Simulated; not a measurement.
# S4CrInMn, PBE: a self-consistent calculation at fixed positions

Program: an electronic-structure code (development build), plane waves with its own PAW datasets. The cell is a known structure type with other elements put in, at an estimated volume. It was generated, and needn't be a real material.

## Input

Lengths are in Å, energies in eV and positions fractional. Keys for the starting density, mixing and convergence are left out.

```yaml
crystal:
  lattice:
    - [3.71545534, 0.0, 0.0]
    - [-1.85772767, 3.21767936, 0.0]
    - [0.0, 0.0, 12.07641717]
  atoms:
    - { symbol: S, position: [0.0, 0.0, 0.342] }
    - { symbol: S, position: [0.3333, 0.6667, 0.102] }
    - { symbol: Cr, position: [0.3333, 0.6667, 0.286], spin: 3, spin_axis: [0.44721, 0.0, 0.89443] }
    - { symbol: In, position: [0.3333, 0.6667, 0.804] }
    - { symbol: Mn, position: [0.0, 0.0, 0.537], spin: 4.5, spin_axis: [0.44721, 0.0, -0.89443] }
    - { symbol: S, position: [0.6667, 0.3333, 0.923] }
    - { symbol: S, position: [0.3333, 0.6667, 0.611] }
kpoints:
  mp_grid: { grid: [6, 6, 2], shift: [0.0, 0.0, 0.0] }
magnetization:
  noncollinear: true
  spin_orbit: false
scf:
  occupations: { method: fermi_dirac, width: 0.0675 }
hamiltonian:
  pseudopotentials: { kind: paw }
  xc: pbe
basis:
  ecutwfc: 420
```

## Result

- Free energy: -16484.0628 eV per cell, -2354.8661 eV per atom (its zero depends on the PAW datasets)
- Energy extrapolated to zero smearing: -16484.0372 eV per cell
- Valence electrons: 66
- k-points at the start of the run: 26
- Spin: spinor wavefunctions
- Total spin moment of the cell: about (0.6, 0.0, -1.9) μB

Electrons near each atom are the smooth valence density's integral over a sphere (radii in Å: S 1.32, Cr 1.40, In 1.40, Mn 1.40). The spheres may overlap, only waves up to 11 Å⁻¹ are summed, and the values aren't ionic charges. The spin moments are the program's own, under a smooth weight round each atom that overlaps its neighbours', so an atom can show some of a neighbour's spin and they needn't add up to the total.

| Atom | Electrons | Spin moment (x, y, z), μB |
|---|---|---|
| S 1 | 5.67 | -0.02, 0.00, 0.07 |
| S 2 | 5.11 | 0.06, 0.00, -0.22 |
| Cr 3 | 13.64 | -0.65, 0.00, 2.25 |
| In 4 | 11.57 | 0.00, 0.00, -0.01 |
| Mn 5 | 14.43 | 1.01, 0.00, -3.52 |
| S 6 | 5.21 | 0.01, 0.00, -0.04 |
| S 7 | 5.64 | 0.06, 0.00, -0.22 |

Long-wave Fourier components of the smooth valence density, as its integral over the cell times exp(-iG·r), in electrons:

| h k l | d, Å | Re | Im |
|---|---|---|---|
| 0 0 1 | 12.076 | -10.9 | -0.05 |
| 0 0 2 | 6.038 | -4.64 | 5.21 |
| 0 0 3 | 4.026 | -5.55 | 14.2 |
| 0 1 0 | 3.218 | 0.49 | 17.9 |
| 1 0 0 | 3.218 | 0.49 | -17.9 |
| 1 -1 0 | 3.218 | 0.48 | 17.9 |
| 0 1 1 | 3.109 | -10.5 | -1.37 |
| 0 1 -1 | 3.109 | -16.0 | -2.03 |
| 1 0 1 | 3.109 | -16.0 | 2.03 |
| 1 0 -1 | 3.109 | -10.5 | 1.37 |
| 1 -1 1 | 3.109 | -10.5 | -1.37 |
| 1 -1 -1 | 3.109 | -16.0 | -2.03 |
| 0 0 4 | 3.019 | 5.87 | -24.9 |
| 0 1 2 | 2.840 | 12.1 | -17.3 |

This state isn't known to be the ground state.
